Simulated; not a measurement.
# F4P2N2, r2SCAN: a self-consistent calculation at fixed positions

Program: an electronic-structure code (development build), plane waves with its own PAW datasets. The cell is strained, with displaced atoms. It was generated, and needn't be a real material.

## Input

Lengths are in Å, energies in eV and positions fractional. Keys for the starting density, mixing and convergence are left out.

```yaml
crystal:
  lattice:
    - [4.367575, 2.694149, 0.040109]
    - [4.370452, -2.698796, 0.028171]
    - [-0.038187, -0.010784, -4.852182]
  atoms:
    - { symbol: F, position: [0.401568, 0.826713, 0.951793] }
    - { symbol: F, position: [0.575437, 0.151058, 0.498501] }
    - { symbol: F, position: [0.206967, 0.56637, 0.941548] }
    - { symbol: F, position: [0.849098, 0.418006, 0.455864] }
    - { symbol: P, position: [0.129661, 0.887511, 0.990882] }
    - { symbol: P, position: [0.873014, 0.095828, 0.475513] }
    - { symbol: "N", position: [0.894806, 0.104082, 0.779295] }
    - { symbol: "N", position: [0.085471, 0.92035, 0.29151] }
kpoints:
  mp_grid: { grid: [4, 4, 4], shift: [0.0, 0.5, 0.5] }
magnetization:
  spin_polarized: false
scf:
  occupations: { method: methfessel_paxton, width: 0.0341 }
  lower_state_search: "off"
hamiltonian:
  pseudopotentials: { kind: paw }
  xc: r2scan
basis:
  ecutwfc: 500
```

## Result

- Free energy: -5525.3039 eV per cell, -690.6630 eV per atom (its zero depends on the PAW datasets)
- Energy extrapolated to zero smearing: -5525.3039 eV per cell
- Valence electrons: 48
- k-points at the start of the run: 32
- Spin: not polarised

Electrons near each atom are the smooth valence density's integral over a sphere (radii in Å: F 0.96, P 1.39, N 1.02). The spheres may overlap, only waves up to 11 Å⁻¹ are summed, and the values aren't ionic charges.

| Atom | Electrons |
|---|---|
| F 1 | 7.12 |
| F 2 | 6.98 |
| F 3 | 6.92 |
| F 4 | 6.85 |
| P 5 | 11.65 |
| P 6 | 10.97 |
| N 7 | 5.61 |
| N 8 | 5.86 |

Long-wave Fourier components of the smooth valence density, as its integral over the cell times exp(-iG·r), in electrons:

| h k l | d, Å | Re | Im |
|---|---|---|---|
| 0 0 1 | 4.852 | -0.79 | 2.26 |
| 0 1 0 | 4.591 | 7.10 | -0.49 |
| 1 0 0 | 4.587 | 5.98 | -1.29 |
| 1 1 0 | 4.369 | 14.2 | 0.04 |
| 1 0 -1 | 3.353 | -1.72 | -15.0 |
| 0 1 -1 | 3.342 | -2.07 | 15.8 |
| 0 1 1 | 3.327 | -0.56 | 15.5 |
| 1 0 1 | 3.313 | -1.21 | -19.0 |
| 1 1 -1 | 3.272 | 4.67 | -1.32 |
| 1 1 1 | 3.221 | 0.73 | -0.04 |
| 1 -1 0 | 2.696 | -14.2 | 2.12 |
| 1 2 0 | 2.564 | 10.8 | 1.89 |
| 2 1 0 | 2.561 | 10.0 | -3.56 |
| 0 0 2 | 2.426 | 12.5 | 11.5 |

This state isn't known to be the ground state.
